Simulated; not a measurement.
# BaB2O5Cu, B3LYP: a self-consistent calculation at fixed positions

Program: an electronic-structure code (development build), plane waves with its own PAW datasets. The cell matches entry 1510883 of the Crystallography Open Database, at 1.038 times its volume per atom.

## Input

Lengths are in Å, energies in eV and positions fractional. Keys for the starting density, mixing and convergence are left out.

```yaml
crystal:
  lattice:
    - [3.2828, 4.639455, 0.0]
    - [3.2828, -4.639455, 0.0]
    - [0.430009, 0.0, -3.997292]
  atoms:
    - { symbol: Ba, position: [0.0, 0.0, 0.0] }
    - { symbol: B, position: [0.4879, 0.8705, 0.6] }
    - { symbol: B, position: [0.1295, 0.5121, 0.4] }
    - { symbol: O, position: [0.238, 0.762, 0.5] }
    - { symbol: O, position: [0.5411, 0.0853, 0.757] }
    - { symbol: O, position: [0.9147, 0.4589, 0.243] }
    - { symbol: O, position: [0.6666, 0.7608, 0.535] }
    - { symbol: O, position: [0.2392, 0.3334, 0.465] }
    - { symbol: Cu, position: [0.5898, 0.4102, 0.5] }
kpoints:
  mp_grid: { grid: [2, 2, 3], shift: [0, 0, 0] }
magnetization:
  spin_polarized: false
scf:
  occupations: { method: fermi_dirac }
hamiltonian:
  pseudopotentials: { kind: paw }
  xc: b3lyp
basis:
  ecutwfc: 420
```

## Result

The hybrid ran on the mesh above. Its free energy and density were then corrected to a 4×4×5 mesh, by adding the change that a BLYP run showed between the two meshes.

- Free energy: -15766.6130 eV per cell, -1751.8459 eV per atom (its zero depends on the PAW datasets)
- Valence electrons: 65
- k-points at the start of the run: 6
- Spin: not polarised

Electrons near each atom are the smooth valence density's integral over a sphere (radii in Å: Ba 1.40, B 1.15, O 0.95, Cu 1.40). The spheres may overlap, only waves up to 11 Å⁻¹ are summed, and the values aren't ionic charges.

| Atom | Electrons |
|---|---|
| Ba 1 | 7.33 |
| B 2 | 5.14 |
| B 3 | 5.14 |
| O 4 | 5.98 |
| O 5 | 5.87 |
| O 6 | 5.87 |
| O 7 | 5.89 |
| O 8 | 5.89 |
| Cu 9 | 18.98 |

Long-wave Fourier components of the smooth valence density, as its integral over the cell times exp(-iG·r), in electrons:

| h k l | d, Å | Re | Im |
|---|---|---|---|
| 0 1 0 | 5.339 | -11.0 | -5.53 |
| 1 0 0 | 5.339 | -11.0 | 5.53 |
| 1 -1 0 | 4.639 | 3.54 | -10.3 |
| 0 0 1 | 3.997 | -28.4 | 0.00 |
| 0 1 1 | 3.343 | 17.6 | 12.4 |
| 1 0 1 | 3.343 | 17.6 | -12.4 |
| 1 1 0 | 3.264 | 6.75 | 0.00 |
| 0 1 -1 | 3.074 | 19.0 | -8.60 |
| 1 0 -1 | 3.074 | 19.0 | 8.60 |
| 1 -1 1 | 3.028 | -4.70 | 7.40 |
| 1 -1 -1 | 3.028 | -4.70 | 7.40 |
| 1 -2 0 | 2.795 | 4.55 | 13.9 |
| 2 -1 0 | 2.795 | 4.55 | 13.9 |
| 1 1 1 | 2.672 | -11.6 | 0.00 |

This state isn't known to be the ground state.
